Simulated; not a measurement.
# Tl5Y, PBE: a self-consistent calculation at fixed positions

Program: an electronic-structure code (development build), plane waves with its own PAW datasets. The cell is a known structure type with other elements put in, then strained and with its atoms displaced. It was generated, and needn't be a real material.

## Input

Lengths are in Å, energies in eV and positions fractional. Keys for the starting density, mixing and convergence are left out.

```yaml
crystal:
  lattice:
    - [3.132376, 5.441905, -0.004516]
    - [-2.820904, 5.262076, -0.055018]
    - [0.041718, -0.028393, 5.289175]
  atoms:
    - { symbol: Tl, position: [0.345425, 0.322246, 0.948903] }
    - { symbol: Tl, position: [0.643877, 0.661613, 0.019414] }
    - { symbol: Tl, position: [0.493086, 0.535162, 0.485647] }
    - { symbol: Tl, position: [0.473222, 0.034097, 0.502337] }
    - { symbol: Tl, position: [0.00468, 0.496588, 0.481277] }
    - { symbol: "Y", position: [0.997903, 0.000886, 0.019049] }
kpoints:
  mp_grid: { grid: [4, 4, 4], shift: [0.0, 0.0, 0.5] }
magnetization:
  spin_polarized: false
scf:
  occupations: { method: methfessel_paxton, width: 0.0498 }
  lower_state_search: "off"
hamiltonian:
  pseudopotentials: { kind: paw }
  xc: pbe
basis:
  ecutwfc: 420
```

## Result

- Free energy: -61067.4764 eV per cell, -10177.9127 eV per atom (its zero depends on the PAW datasets)
- Energy extrapolated to zero smearing: -61067.4762 eV per cell
- Valence electrons: 76
- k-points at the start of the run: 32
- Spin: not polarised

Electrons near each atom are the smooth valence density's integral over a sphere (radii in Å: Tl 1.40, Y 1.40). The spheres may overlap, only waves up to 11 Å⁻¹ are summed, and the values aren't ionic charges.

| Atom | Electrons |
|---|---|
| Tl 1 | 11.39 |
| Tl 2 | 11.37 |
| Tl 3 | 11.39 |
| Tl 4 | 11.45 |
| Tl 5 | 11.38 |
| Y 6 | 8.66 |

Long-wave Fourier components of the smooth valence density, as its integral over the cell times exp(-iG·r), in electrons:

| h k l | d, Å | Re | Im |
|---|---|---|---|
| 1 1 0 | 5.345 | -11.1 | -1.95 |
| 1 0 0 | 5.332 | -14.4 | -2.80 |
| 0 0 1 | 5.288 | -2.76 | -0.98 |
| 0 1 0 | 5.069 | -12.1 | -0.69 |
| 1 1 -1 | 3.781 | 11.6 | 1.79 |
| 1 0 1 | 3.772 | 7.98 | 0.07 |
| 1 1 1 | 3.737 | 4.63 | -1.47 |
| 1 0 -1 | 3.737 | 1.97 | 4.07 |
| 0 1 -1 | 3.696 | 3.28 | -0.45 |
| 0 1 1 | 3.624 | 9.86 | 0.46 |
| 2 1 0 | 3.139 | 12.1 | 3.88 |
| 1 2 0 | 2.979 | 12.5 | 6.36 |
| 1 -1 0 | 2.973 | 11.9 | -0.57 |
| 2 1 -1 | 2.701 | 21.5 | -2.30 |

This state isn't known to be the ground state.
